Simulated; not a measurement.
# Ni2Se2, r2SCAN: a self-consistent calculation at fixed positions

Program: an electronic-structure code (development build), plane waves with its own PAW datasets. The cell is a known structure type with other elements put in, at an estimated volume. It was generated, and needn't be a real material.

## Input

Lengths are in Å, energies in eV and positions fractional. Keys for the starting density, mixing and convergence are left out.

```yaml
crystal:
  lattice:
    - [5.09021388, 2.54510694, 2.54510694]
    - [2.54510694, 5.09021388, 2.54510694]
    - [2.54510694, 2.54510694, 5.09021388]
  symmetry: { detect: false, time_reversal: true }
  atoms:
    - { symbol: Ni, position: [0.0, 0.0, 0.0], spin: 2.0 }
    - { symbol: Ni, position: [0.5, 0.5, 0.5], spin: 2.0 }
    - { symbol: Se, position: [0.25, 0.25, 0.25] }
    - { symbol: Se, position: [0.75, 0.75, 0.75] }
kpoints:
  mp_grid: { grid: [6, 6, 6], shift: [0.5, 0.5, 0.5] }
magnetization:
  spin_polarized: true
scf:
  occupations: { method: fermi_dirac }
hamiltonian:
  pseudopotentials: { kind: paw }
  xc: r2scan
basis:
  ecutwfc: 500
```

## Result

- Free energy: -22648.0058 eV per cell, -5662.0014 eV per atom (its zero depends on the PAW datasets)
- Energy extrapolated to zero smearing: -22647.9926 eV per cell
- Valence electrons: 68
- k-points at the start of the run: 108
- Spin: collinear
- Total spin moment of the cell: about 0.0 μB

Electrons near each atom are the smooth valence density's integral over a sphere (radii in Å: Ni 1.38, Se 1.40). The spheres may overlap, only waves up to 11 Å⁻¹ are summed, and the values aren't ionic charges. The spin moments are the program's own, from other spheres that don't overlap.

| Atom | Electrons | Spin moment, μB |
|---|---|---|
| Ni 1 | 17.36 | 1.18 |
| Ni 2 | 17.36 | -1.18 |
| Se 3 | 15.18 | 0.00 |
| Se 4 | 15.18 | 0.00 |

Long-wave Fourier components of the smooth valence density, as the integral over the cell of the density times exp(-iG·r), in electrons:

| h k l | d, Å | Re | Im |
|---|---|---|---|
| 1 0 1 | 2.939 | 5.31 | 0.00 |
| 1 1 0 | 2.939 | 5.31 | 0.00 |
| 0 1 1 | 2.939 | 5.31 | 0.00 |
| 2 2 2 | 2.939 | 5.33 | 0.00 |
| 2 1 1 | 2.545 | 44.1 | 0.00 |
| 1 1 2 | 2.545 | 44.1 | 0.00 |
| 1 2 1 | 2.545 | 44.1 | 0.00 |
| 0 1 -1 | 1.800 | 33.1 | 0.00 |
| 1 0 -1 | 1.800 | 33.1 | 0.00 |
| 1 -1 0 | 1.800 | 33.1 | 0.00 |
| 2 3 3 | 1.800 | 33.1 | 0.00 |
| 3 2 3 | 1.800 | 33.1 | 0.00 |
| 3 3 2 | 1.800 | 33.1 | 0.00 |
| 0 0 2 | 1.535 | 4.69 | 0.00 |

This state isn't known to be the ground state.
